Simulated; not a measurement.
# SbSe4Na3, PBEsol: a self-consistent calculation at fixed positions

Program: an electronic-structure code (development build), plane waves with its own PAW datasets. The cell is disordered. It was generated, and needn't be a real material.

## Input

Lengths are in Å, energies in eV and positions fractional. Keys for the starting density, mixing and convergence are left out.

```yaml
crystal:
  lattice:
    - [6.280594, 0.074239, 0.968245]
    - [0.244886, 6.476132, -0.577039]
    - [-0.368991, -0.338331, 5.247677]
  atoms:
    - { symbol: Sb, position: [0.730433, 0.931953, 0.560512] }
    - { symbol: Se, position: [0.726618, 0.645016, 0.038163] }
    - { symbol: Se, position: [0.133922, 0.087732, 0.428351] }
    - { symbol: Se, position: [0.900079, 0.489483, 0.451483] }
    - { symbol: Se, position: [0.021568, 0.943354, 0.946668] }
    - { symbol: Na, position: [0.154025, 0.41008, 0.903295] }
    - { symbol: Na, position: [0.548201, 0.148673, 0.120479] }
    - { symbol: Na, position: [0.342466, 0.659074, 0.43028] }
kpoints:
  mp_grid: { grid: [3, 3, 4], shift: [0.5, 0.5, 0.5] }
magnetization:
  spin_polarized: false
scf:
  occupations: { method: fermi_dirac }
  lower_state_search: "off"
hamiltonian:
  pseudopotentials: { kind: paw }
  xc: pbesol
basis:
  ecutwfc: 420
```

## Result

- Free energy: -32534.1534 eV per cell, -4066.7692 eV per atom (its zero depends on the PAW datasets)
- Energy extrapolated to zero smearing: -32534.0935 eV per cell
- Valence electrons: 106
- k-points at the start of the run: 18
- Spin: not polarised

Electrons near each atom are the smooth valence density's integral over a sphere (radii in Å: Sb 1.40, Se 1.40, Na 1.40). The spheres may overlap, only waves up to 11 Å⁻¹ are summed, and the values aren't ionic charges.

| Atom | Electrons |
|---|---|
| Sb 1 | 12.92 |
| Se 2 | 14.78 |
| Se 3 | 14.83 |
| Se 4 | 14.79 |
| Se 5 | 14.84 |
| Na 6 | 8.23 |
| Na 7 | 8.21 |
| Na 8 | 8.24 |

Long-wave Fourier components of the smooth valence density, as the integral over the cell of the density times exp(-iG·r), in electrons:

| h k l | d, Å | Re | Im |
|---|---|---|---|
| 0 1 0 | 6.420 | 8.03 | 9.38 |
| 1 0 0 | 6.326 | 24.5 | 12.0 |
| 0 0 1 | 5.188 | -5.43 | -8.63 |
| 1 1 0 | 4.620 | -12.1 | -8.70 |
| 1 -1 0 | 4.400 | 18.3 | -2.71 |
| 0 1 -1 | 4.389 | 1.63 | -0.23 |
| 1 0 1 | 4.197 | -4.23 | 10.6 |
| 1 0 -1 | 3.848 | -4.13 | -1.91 |
| 0 1 1 | 3.755 | -4.21 | 6.80 |
| 1 -1 1 | 3.678 | 4.50 | -8.75 |
| 1 1 -1 | 3.538 | 11.8 | 10.5 |
| 1 1 1 | 3.369 | -8.96 | 11.5 |
| 0 2 0 | 3.210 | 26.3 | -11.7 |
| 2 0 0 | 3.163 | -6.12 | -13.1 |

This state isn't known to be the ground state.
